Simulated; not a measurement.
# Te4La2Se2, a composed functional: a self-consistent calculation at fixed positions

Program: an electronic-structure code (development build), plane waves with its own PAW datasets. The cell is a crystal's, with a point defect. It was generated, and needn't be a real material. It carries a charge of +1 e.

## Input

Lengths are in Å, energies in eV and positions fractional. Keys for the starting density, mixing and convergence are left out.

```yaml
crystal:
  lattice:
    - [4.288597, 0.006222, -0.006383]
    - [2.125902, -12.776162, 0.003084]
    - [0.006401, 0.002128, -4.301158]
  atoms:
    - { symbol: Te, position: [0.928837, 0.146377, 0.742248] }
    - { symbol: La, position: [0.047464, 0.860842, 0.240235] }
    - { symbol: Te, position: [0.579006, 0.856431, 0.752861] }
    - { symbol: Te, position: [0.426737, 0.146858, 0.252031] }
    - { symbol: Se, position: [0.301748, 0.40835, 0.749577] }
    - { symbol: Se, position: [0.697366, 0.589254, 0.246413] }
    - { symbol: La, position: [0.188165, 0.645476, 0.75776] }
    - { symbol: Te, position: [0.810484, 0.354857, 0.264461] }
kpoints:
  mp_grid: { grid: [4, 2, 4], shift: [0.0, 0.5, 0.5] }
magnetization:
  spin_polarized: false
scf:
  occupations: { method: gaussian, width: 0.0913 }
  lower_state_search: "off"
hamiltonian:
  pseudopotentials: { kind: paw }
  xc: { exchange: r2scan, correlation: pbe }
total_charge: 1
basis:
  ecutwfc: 500
```

## Result

- Free energy: -51477.0763 eV per cell, -6434.6345 eV per atom (its zero depends on the PAW datasets)
- Energy extrapolated to zero smearing: -51477.0640 eV per cell
- Valence electrons: 117
- k-points at the start of the run: 16
- Spin: not polarised

Electrons near each atom are the smooth valence density's integral over a sphere (radii in Å: Te 1.40, La 1.40, Se 1.40). The spheres may overlap, only waves up to 11 Å⁻¹ are summed, and the values aren't ionic charges.

| Atom | Electrons |
|---|---|
| Te 1 | 13.93 |
| La 2 | 8.20 |
| Te 3 | 14.32 |
| Te 4 | 13.94 |
| Se 5 | 14.80 |
| Se 6 | 15.01 |
| La 7 | 8.11 |
| Te 8 | 13.72 |

Long-wave Fourier components of the smooth valence density, as the integral over the cell of the density times exp(-iG·r), in electrons:

| h k l | d, Å | Re | Im |
|---|---|---|---|
| 0 1 0 | 12.779 | -7.22 | -8.92 |
| 0 2 0 | 6.390 | -5.51 | 0.52 |
| 0 0 1 | 4.301 | -0.62 | 0.28 |
| 0 3 0 | 4.260 | -18.3 | -2.69 |
| 1 0 0 | 4.231 | -6.30 | 9.01 |
| 1 1 0 | 4.228 | -3.08 | -6.38 |
| 0 1 -1 | 4.078 | 4.86 | -4.79 |
| 0 1 1 | 4.075 | -4.49 | 9.28 |
| 1 -1 0 | 3.835 | 3.84 | 4.37 |
| 1 2 0 | 3.826 | -0.88 | -4.42 |
| 0 2 -1 | 3.570 | 12.6 | 0.16 |
| 0 2 1 | 3.566 | -11.9 | -0.79 |
| 1 -2 0 | 3.290 | -6.37 | 0.67 |
| 1 3 0 | 3.281 | -9.41 | -1.50 |

This state isn't known to be the ground state.
